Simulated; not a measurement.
# Tl4Zr2S6, r2SCAN: a self-consistent calculation at fixed positions

Program: an electronic-structure code (development build), plane waves with its own PAW datasets. The cell matches entry 7019865 of the Crystallography Open Database, at 1.049 times its volume per atom.

## Input

Lengths are in Å, energies in eV and positions fractional. Keys for the starting density, mixing and convergence are left out.

```yaml
crystal:
  lattice:
    - [8.042271, 0.0, 0.0]
    - [0.0, 3.825207, 0.0]
    - [-1.358314, 0.0, 10.350897]
  atoms:
    - { symbol: Tl, position: [0.06374, 0.25, 0.66029] }
    - { symbol: Tl, position: [0.93626, 0.75, 0.33971] }
    - { symbol: Tl, position: [0.75009, 0.25, 0.00227] }
    - { symbol: Tl, position: [0.24991, 0.75, 0.99773] }
    - { symbol: Zr, position: [0.41111, 0.25, 0.33548] }
    - { symbol: Zr, position: [0.58889, 0.75, 0.66452] }
    - { symbol: S, position: [0.1362, 0.25, 0.1927] }
    - { symbol: S, position: [0.8638, 0.75, 0.8073] }
    - { symbol: S, position: [0.4565, 0.25, 0.7868] }
    - { symbol: S, position: [0.5435, 0.75, 0.2132] }
    - { symbol: S, position: [0.6888, 0.25, 0.51506] }
    - { symbol: S, position: [0.3112, 0.75, 0.48494] }
kpoints:
  mp_grid: { grid: [3, 5, 2], shift: [0.5, 0.5, 0.0] }
magnetization:
  spin_polarized: false
scf:
  occupations: { method: fermi_dirac }
  lower_state_search: "off"
hamiltonian:
  pseudopotentials: { kind: paw }
  xc: r2scan
basis:
  ecutwfc: 500
```

## Result

- Free energy: -59673.4256 eV per cell, -4972.7855 eV per atom (its zero depends on the PAW datasets)
- Energy extrapolated to zero smearing: -59673.4254 eV per cell
- Valence electrons: 112
- k-points at the start of the run: 12
- Spin: not polarised

Electrons near each atom are the smooth valence density's integral over a sphere (radii in Å: Tl 1.40, Zr 1.40, S 1.32). The spheres may overlap, only waves up to 11 Å⁻¹ are summed, and the values aren't ionic charges.

| Atom | Electrons |
|---|---|
| Tl 1 | 11.15 |
| Tl 2 | 11.15 |
| Tl 3 | 11.16 |
| Tl 4 | 11.16 |
| Zr 5 | 9.84 |
| Zr 6 | 9.84 |
| S 7 | 5.32 |
| S 8 | 5.32 |
| S 9 | 5.34 |
| S 10 | 5.34 |
| S 11 | 5.39 |
| S 12 | 5.39 |

Long-wave Fourier components of the smooth valence density, as the integral over the cell of the density times exp(-iG·r), in electrons:

| h k l | d, Å | Re | Im |
|---|---|---|---|
| 0 0 1 | 10.351 | -4.66 | 0.00 |
| 1 0 0 | 7.974 | -3.76 | 0.00 |
| 1 0 -1 | 6.756 | 8.68 | 0.00 |
| 1 0 1 | 5.954 | -5.09 | 0.00 |
| 0 0 2 | 5.175 | -3.17 | 0.00 |
| 1 0 -2 | 4.625 | -0.61 | 0.00 |
| 1 0 2 | 4.104 | -1.02 | 0.00 |
| 2 0 0 | 3.987 | 1.11 | 0.00 |
| 2 0 -1 | 3.894 | -32.2 | 0.00 |
| 0 1 1 | 3.588 | 2.58 | 0.00 |
| 0 1 -1 | 3.588 | -2.58 | 0.00 |
| 2 0 1 | 3.568 | -8.39 | 0.00 |
| 0 0 3 | 3.450 | 28.6 | 0.00 |
| 1 1 0 | 3.449 | 1.94 | 0.00 |

This state isn't known to be the ground state.
